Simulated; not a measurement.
# Ir4Ce2Sn4, PBE: a self-consistent calculation at fixed positions

Program: an electronic-structure code (development build), plane waves with its own PAW datasets. The cell is strained, with displaced atoms. It was generated, and needn't be a real material.

## Input

Lengths are in Å, energies in eV and positions fractional. Keys for the starting density, mixing and convergence are left out.

```yaml
crystal:
  lattice:
    - [4.597596, -0.019981, -0.175458]
    - [-0.019981, 4.611221, 0.009456]
    - [-0.391708, 0.021112, 10.018384]
  atoms:
    - { symbol: Ir, position: [0.999073, 0.487163, 0.635935] }
    - { symbol: Ir, position: [0.493243, 0.988063, 0.356427] }
    - { symbol: Ce, position: [0.986547, 0.500137, 0.24529] }
    - { symbol: Ce, position: [0.503338, 0.00139, 0.752712] }
    - { symbol: Sn, position: [0.002865, 0.998473, 0.491751] }
    - { symbol: Sn, position: [0.504772, 0.504042, 0.499807] }
    - { symbol: Ir, position: [0.00084, 0.9909, 0.994166] }
    - { symbol: Ir, position: [0.507198, 0.500728, 0.997197] }
    - { symbol: Sn, position: [0.015292, 0.49715, 0.887788] }
    - { symbol: Sn, position: [0.495694, 0.010513, 0.106079] }
kpoints:
  mp_grid: { grid: [4, 4, 2], shift: [0.0, 0.0, 0.0] }
magnetization:
  spin_polarized: false
scf:
  occupations: { method: gaussian, width: 0.0255 }
  lower_state_search: "off"
hamiltonian:
  pseudopotentials: { kind: paw }
  xc: pbe
basis:
  ecutwfc: 420
```

## Result

- Free energy: -84992.7324 eV per cell, -8499.2732 eV per atom (its zero depends on the PAW datasets)
- Energy extrapolated to zero smearing: -84992.7278 eV per cell
- Valence electrons: 148
- k-points at the start of the run: 20
- Spin: not polarised

Electrons near each atom are the smooth valence density's integral over a sphere (radii in Å: Ir 1.40, Ce 1.40, Sn 1.40). The spheres may overlap, only waves up to 11 Å⁻¹ are summed, and the values aren't ionic charges.

| Atom | Electrons |
|---|---|
| Ir 1 | 16.11 |
| Ir 2 | 16.11 |
| Ce 3 | 9.24 |
| Ce 4 | 9.24 |
| Sn 5 | 12.48 |
| Sn 6 | 12.49 |
| Ir 7 | 16.19 |
| Ir 8 | 16.20 |
| Sn 9 | 12.83 |
| Sn 10 | 12.81 |

Long-wave Fourier components of the smooth valence density, as its integral over the cell times exp(-iG·r), in electrons:

| h k l | d, Å | Re | Im |
|---|---|---|---|
| 0 0 1 | 9.996 | 6.20 | 0.08 |
| 0 0 2 | 4.998 | 33.0 | 2.42 |
| 0 1 0 | 4.611 | -0.04 | 0.16 |
| 1 0 0 | 4.587 | -0.04 | -0.35 |
| 1 0 -1 | 4.297 | -1.10 | -18.9 |
| 0 1 1 | 4.193 | 1.91 | -19.2 |
| 0 1 -1 | 4.181 | -0.69 | 18.9 |
| 1 0 1 | 4.052 | -0.26 | 18.1 |
| 1 0 -2 | 3.517 | -0.86 | 3.49 |
| 0 1 2 | 3.395 | -2.67 | 6.90 |
| 0 1 -2 | 3.383 | 1.72 | -5.28 |
| 0 0 3 | 3.332 | 14.5 | 1.28 |
| 1 -1 0 | 3.266 | -10.1 | -0.45 |
| 1 0 2 | 3.257 | 1.45 | -3.40 |

This state isn't known to be the ground state.
